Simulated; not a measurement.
# F12Co2Sn2, PBE +U: a self-consistent calculation at fixed positions

Program: an electronic-structure code (development build), plane waves with its own PAW datasets. The cell matches entry 1537435 of the Crystallography Open Database, at 1.001 times its volume per atom.

## Input

Lengths are in Å, energies in eV and positions fractional. Keys for the starting density, mixing and convergence are left out.

```yaml
crystal:
  lattice:
    - [5.2132167, 3.00985982, 9.29261129]
    - [-2.60660835, 1.50492991, 4.64630565]
    - [0.0, -3.00984981, 4.64630565]
  atoms:
    - { symbol: F, position: [0.2105, 0.809, 0.019] }
    - { symbol: F, position: [0.7105, 0.809, 0.019] }
    - { symbol: F, position: [0.0095, 0.421, 0.809] }
    - { symbol: F, position: [0.5095, 0.421, 0.809] }
    - { symbol: F, position: [0.4045, 0.019, 0.421] }
    - { symbol: F, position: [0.9045, 0.019, 0.421] }
    - { symbol: F, position: [0.2895, 0.191, 0.981] }
    - { symbol: F, position: [0.7895, 0.191, 0.981] }
    - { symbol: F, position: [0.4905, 0.579, 0.191] }
    - { symbol: F, position: [0.9905, 0.579, 0.191] }
    - { symbol: F, position: [0.0955, 0.981, 0.579] }
    - { symbol: F, position: [0.5955, 0.981, 0.579] }
    - { symbol: Co, position: [0.25, 0.5, 0.5] }
    - { symbol: Co, position: [0.75, 0.5, 0.5] }
    - { symbol: Sn, position: [0.0, 0.0, 0.0] }
    - { symbol: Sn, position: [0.5, 0.0, 0.0] }
kpoints:
  mp_grid: { grid: [2, 4, 4], shift: [0.5, 0.5, 0.5] }
magnetization:
  spin_polarized: true
scf:
  occupations: { method: fermi_dirac }
hamiltonian:
  pseudopotentials: { kind: paw }
  xc: pbe
  hubbard:
    projectors: all-electron-ortho-atomic
    sites: [{ species: Co, l: d, u_eff: 3.8 }]
basis:
  ecutwfc: 420
```

## Result

- Free energy: -31998.2754 eV per cell, -1999.8922 eV per atom (its zero depends on the PAW datasets)
- Energy extrapolated to zero smearing: -31998.2754 eV per cell
- Valence electrons: 146
- k-points at the start of the run: 16
- Spin: collinear
- Total spin moment of the cell: about 6.0 μB

Electrons near each atom are the smooth valence density's integral over a sphere (radii in Å: F 0.96, Co 1.39, Sn 1.40). The spheres may overlap, only waves up to 11 Å⁻¹ are summed, and the values aren't ionic charges. The spin moments are the program's own, from other spheres that don't overlap.

| Atom | Electrons | Spin moment, μB |
|---|---|---|
| F 1 | 6.70 | 0.01 |
| F 2 | 6.70 | 0.01 |
| F 3 | 6.70 | 0.01 |
| F 4 | 6.70 | 0.01 |
| F 5 | 6.70 | 0.01 |
| F 6 | 6.70 | 0.01 |
| F 7 | 6.70 | 0.01 |
| F 8 | 6.70 | 0.01 |
| F 9 | 6.70 | 0.01 |
| F 10 | 6.70 | 0.01 |
| F 11 | 6.70 | 0.01 |
| F 12 | 6.70 | 0.01 |
| Co 13 | 15.33 | 2.77 |
| Co 14 | 15.33 | 2.77 |
| Sn 15 | 12.83 | 0.00 |
| Sn 16 | 12.83 | 0.00 |

Long-wave Fourier components of the smooth valence density, as its integral over the cell times exp(-iG·r), in electrons:

| h k l | d, Å | Re | Im |
|---|---|---|---|
| 2 1 1 | 4.646 | -7.28 | 0.00 |
| 0 1 0 | 4.295 | 4.08 | 0.00 |
| 2 0 0 | 4.295 | 4.08 | 0.00 |
| 0 0 1 | 4.295 | 4.08 | 0.00 |
| 2 1 0 | 3.789 | 37.5 | 0.00 |
| 0 1 1 | 3.789 | 37.5 | 0.00 |
| 2 0 1 | 3.789 | 37.5 | 0.00 |
| 2 2 1 | 2.759 | 45.7 | 0.00 |
| 4 1 1 | 2.759 | 45.7 | 0.00 |
| 2 1 2 | 2.759 | 45.7 | 0.00 |
| 2 0 -1 | 2.607 | 10.4 | 0.00 |
| 0 1 -1 | 2.607 | 10.4 | 0.00 |
| 2 -1 0 | 2.607 | 10.4 | 0.00 |
| 4 2 1 | 2.372 | -17.9 | 0.00 |

This state isn't known to be the ground state.
